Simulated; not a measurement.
# Zn2Er2Sb2, HSE06: a self-consistent calculation at fixed positions

Program: an electronic-structure code (development build), plane waves with its own PAW datasets. The cell is a known structure type with other elements put in, at an estimated volume. It was generated, and needn't be a real material.

## Input

Lengths are in Å, energies in eV and positions fractional. Keys for the starting density, mixing and convergence are left out.

```yaml
crystal:
  lattice:
    - [4.54165107, 0.0, 0.0]
    - [0.0, 4.54165107, 0.0]
    - [0.0, 0.0, 7.6614786]
  atoms:
    - { symbol: Zn, position: [0.75, 0.25, 0.5], spin: 0.0 }
    - { symbol: Zn, position: [0.25, 0.75, 0.5], spin: 0.0 }
    - { symbol: Er, position: [0.25, 0.25, 0.153], spin: 3.0 }
    - { symbol: Er, position: [0.75, 0.75, 0.847], spin: -3.0 }
    - { symbol: Sb, position: [0.25, 0.25, 0.721], spin: 0.0 }
    - { symbol: Sb, position: [0.75, 0.75, 0.279], spin: 0.0 }
kpoints:
  mp_grid: { grid: [4, 4, 3], shift: [0, 0, 0] }
magnetization:
  spin_polarized: true
scf:
  occupations: { method: fermi_dirac, width: 0.0246 }
hamiltonian:
  pseudopotentials: { kind: paw }
  xc: hse06
basis:
  ecutwfc: 420
```

## Result

- Free energy: -43792.1912 eV per cell, -7298.6985 eV per atom (its zero depends on the PAW datasets)
- Energy extrapolated to zero smearing: -43792.1903 eV per cell
- Valence electrons: 98
- k-points at the start of the run: 12
- Spin: collinear
- Total spin moment of the cell: about 0.0 μB

Electrons near each atom are the smooth valence density's integral over a sphere (radii in Å: Zn 1.40, Er 1.40, Sb 1.40). The spheres may overlap, only waves up to 11 Å⁻¹ are summed, and the values aren't ionic charges. The spin moments are the program's own, from other spheres that don't overlap.

| Atom | Electrons | Spin moment, μB |
|---|---|---|
| Zn 1 | 11.16 | 0.00 |
| Zn 2 | 11.16 | 0.00 |
| Er 3 | 19.57 | 3.06 |
| Er 4 | 19.57 | -3.06 |
| Sb 5 | 13.12 | 0.00 |
| Sb 6 | 13.12 | 0.00 |

Long-wave Fourier components of the smooth valence density, as its integral over the cell times exp(-iG·r), in electrons:

| h k l | d, Å | Re | Im |
|---|---|---|---|
| 0 0 1 | 7.662 | -4.18 | 0.00 |
| 0 1 1 | 3.907 | -5.95 | 0.00 |
| 0 1 -1 | 3.907 | 5.95 | 0.00 |
| 1 0 1 | 3.907 | -5.95 | 0.00 |
| 1 0 -1 | 3.907 | 5.95 | 0.00 |
| 0 0 2 | 3.831 | -11.9 | 0.00 |
| 1 1 0 | 3.211 | -30.8 | 0.00 |
| 1 -1 0 | 3.211 | 30.8 | 0.00 |
| 1 1 1 | 2.962 | -29.7 | 0.00 |
| 1 1 -1 | 2.962 | -29.7 | 0.00 |
| 1 -1 1 | 2.962 | 29.7 | 0.00 |
| 1 -1 -1 | 2.962 | 29.7 | 0.00 |
| 0 1 2 | 2.928 | -32.5 | 0.00 |
| 0 1 -2 | 2.928 | 32.5 | 0.00 |

This state isn't known to be the ground state. A hybrid can settle in a wrong state on a partly filled d or f shell, so these values are doubtful.
